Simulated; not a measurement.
# Sn3Sm, a composed functional: a self-consistent calculation at fixed positions

Program: an electronic-structure code (development build), plane waves with its own PAW datasets. The cell is a known structure type with other elements put in, at an estimated volume. It was generated, and needn't be a real material.

## Input

Lengths are in Å, energies in eV and positions fractional. Keys for the starting density, mixing and convergence are left out.

```yaml
crystal:
  lattice:
    - [4.672405, 0.0, 0.0]
    - [0.0, 4.672405, 0.0]
    - [0.0, 0.0, 4.672405]
  atoms:
    - { symbol: Sn, position: [0.0, 0.5, 0.5] }
    - { symbol: Sn, position: [0.5, 0.0, 0.5] }
    - { symbol: Sn, position: [0.5, 0.5, 0.0] }
    - { symbol: Sm, position: [0.0, 0.0, 0.0] }
kpoints:
  mp_grid: { grid: [4, 4, 4], shift: [0.0, 0.0, 0.0] }
magnetization:
  spin_polarized: false
scf:
  occupations: { method: fermi_dirac }
  lower_state_search: "off"
hamiltonian:
  pseudopotentials: { kind: paw }
  xc: { exchange: b88, correlation: pbe }
basis:
  ecutwfc: 420
```

## Result

- Free energy: -26403.0428 eV per cell, -6600.7607 eV per atom (its zero depends on the PAW datasets)
- Energy extrapolated to zero smearing: -26402.6902 eV per cell
- Valence electrons: 58
- k-points at the start of the run: 10
- Spin: not polarised

Electrons near each atom are the smooth valence density's integral over a sphere (radii in Å: Sn 1.40, Sm 1.40). The spheres may overlap, only waves up to 11 Å⁻¹ are summed, and the values aren't ionic charges.

| Atom | Electrons |
|---|---|
| Sn 1 | 12.24 |
| Sn 2 | 12.24 |
| Sn 3 | 12.24 |
| Sm 4 | 13.77 |

Long-wave Fourier components of the smooth valence density, as its integral over the cell times exp(-iG·r), in electrons:

| h k l | d, Å | Re | Im |
|---|---|---|---|
| 0 0 1 | 4.672 | 1.13 | 0.00 |
| 0 1 0 | 4.672 | 1.13 | 0.00 |
| 1 0 0 | 4.672 | 1.13 | 0.00 |
| 0 1 1 | 3.304 | 0.59 | 0.00 |
| 0 1 -1 | 3.304 | 0.59 | 0.00 |
| 1 0 1 | 3.304 | 0.59 | 0.00 |
| 1 0 -1 | 3.304 | 0.59 | 0.00 |
| 1 1 0 | 3.304 | 0.59 | 0.00 |
| 1 -1 0 | 3.304 | 0.59 | 0.00 |
| 1 1 1 | 2.698 | 29.8 | 0.00 |
| 1 1 -1 | 2.698 | 29.8 | 0.00 |
| 1 -1 1 | 2.698 | 29.8 | 0.00 |
| 1 -1 -1 | 2.698 | 29.8 | 0.00 |
| 0 0 2 | 2.336 | 25.4 | 0.00 |

This state isn't known to be the ground state.
